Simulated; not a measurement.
# Ir4B4Y2, PBE: a self-consistent calculation at fixed positions

Program: an electronic-structure code (development build), plane waves with its own PAW datasets. The cell is disordered. It was generated, and needn't be a real material.

## Input

Lengths are in Å, energies in eV and positions fractional. Keys for the starting density, mixing and convergence are left out.

```yaml
crystal:
  lattice:
    - [4.808375, -0.877337, -0.173]
    - [-0.43392, 5.121149, -0.908811]
    - [-0.304973, -0.900676, 6.264289]
  atoms:
    - { symbol: Ir, position: [0.360393, 0.470313, 0.006344] }
    - { symbol: Ir, position: [0.780721, 0.810214, 0.243242] }
    - { symbol: Ir, position: [0.561762, 0.464418, 0.459712] }
    - { symbol: Ir, position: [0.115905, 0.572117, 0.353968] }
    - { symbol: B, position: [0.643284, 0.729138, 0.8171] }
    - { symbol: B, position: [0.411599, 0.062005, 0.565275] }
    - { symbol: B, position: [0.74604, 0.200741, 0.197153] }
    - { symbol: B, position: [0.164059, 0.145286, 0.264609] }
    - { symbol: "Y", position: [0.200949, 0.88554, 0.868049] }
    - { symbol: "Y", position: [0.941654, 0.243837, 0.642525] }
kpoints:
  mp_grid: { grid: [4, 4, 3], shift: [0.5, 0.0, 0.0] }
magnetization:
  spin_polarized: false
scf:
  occupations: { method: fermi_dirac, width: 0.0239 }
  lower_state_search: "off"
hamiltonian:
  pseudopotentials: { kind: paw }
  xc: pbe
basis:
  ecutwfc: 420
```

## Result

- Free energy: -56058.1311 eV per cell, -5605.8131 eV per atom (its zero depends on the PAW datasets)
- Energy extrapolated to zero smearing: -56058.1252 eV per cell
- Valence electrons: 102
- k-points at the start of the run: 24
- Spin: not polarised

Electrons near each atom are the smooth valence density's integral over a sphere (radii in Å: Ir 1.40, B 1.15, Y 1.40). The spheres may overlap, only waves up to 11 Å⁻¹ are summed, and the values aren't ionic charges.

| Atom | Electrons |
|---|---|
| Ir 1 | 16.22 |
| Ir 2 | 16.33 |
| Ir 3 | 16.29 |
| Ir 4 | 16.35 |
| B 5 | 2.60 |
| B 6 | 2.49 |
| B 7 | 2.71 |
| B 8 | 2.89 |
| Y 9 | 9.18 |
| Y 10 | 9.22 |

Long-wave Fourier components of the smooth valence density, as its integral over the cell times exp(-iG·r), in electrons:

| h k l | d, Å | Re | Im |
|---|---|---|---|
| 0 0 1 | 5.964 | -8.06 | -18.7 |
| 0 1 0 | 4.763 | -23.8 | 7.89 |
| 1 0 0 | 4.683 | -0.90 | -4.85 |
| 0 1 -1 | 4.530 | -4.41 | -4.72 |
| 1 0 -1 | 3.975 | -12.7 | -9.66 |
| 1 -1 0 | 3.944 | 15.4 | 6.41 |
| 1 -1 1 | 3.550 | 10.2 | -1.84 |
| 1 0 1 | 3.447 | 4.07 | -13.8 |
| 0 1 1 | 3.233 | 17.9 | 13.9 |
| 1 -1 -1 | 3.080 | 4.00 | 12.3 |
| 1 1 -1 | 3.025 | -18.4 | -5.40 |
| 0 1 -2 | 3.020 | -7.32 | -2.26 |
| 0 0 2 | 2.982 | 2.27 | 12.2 |
| 1 1 0 | 2.948 | 7.43 | 12.0 |

This state isn't known to be the ground state.
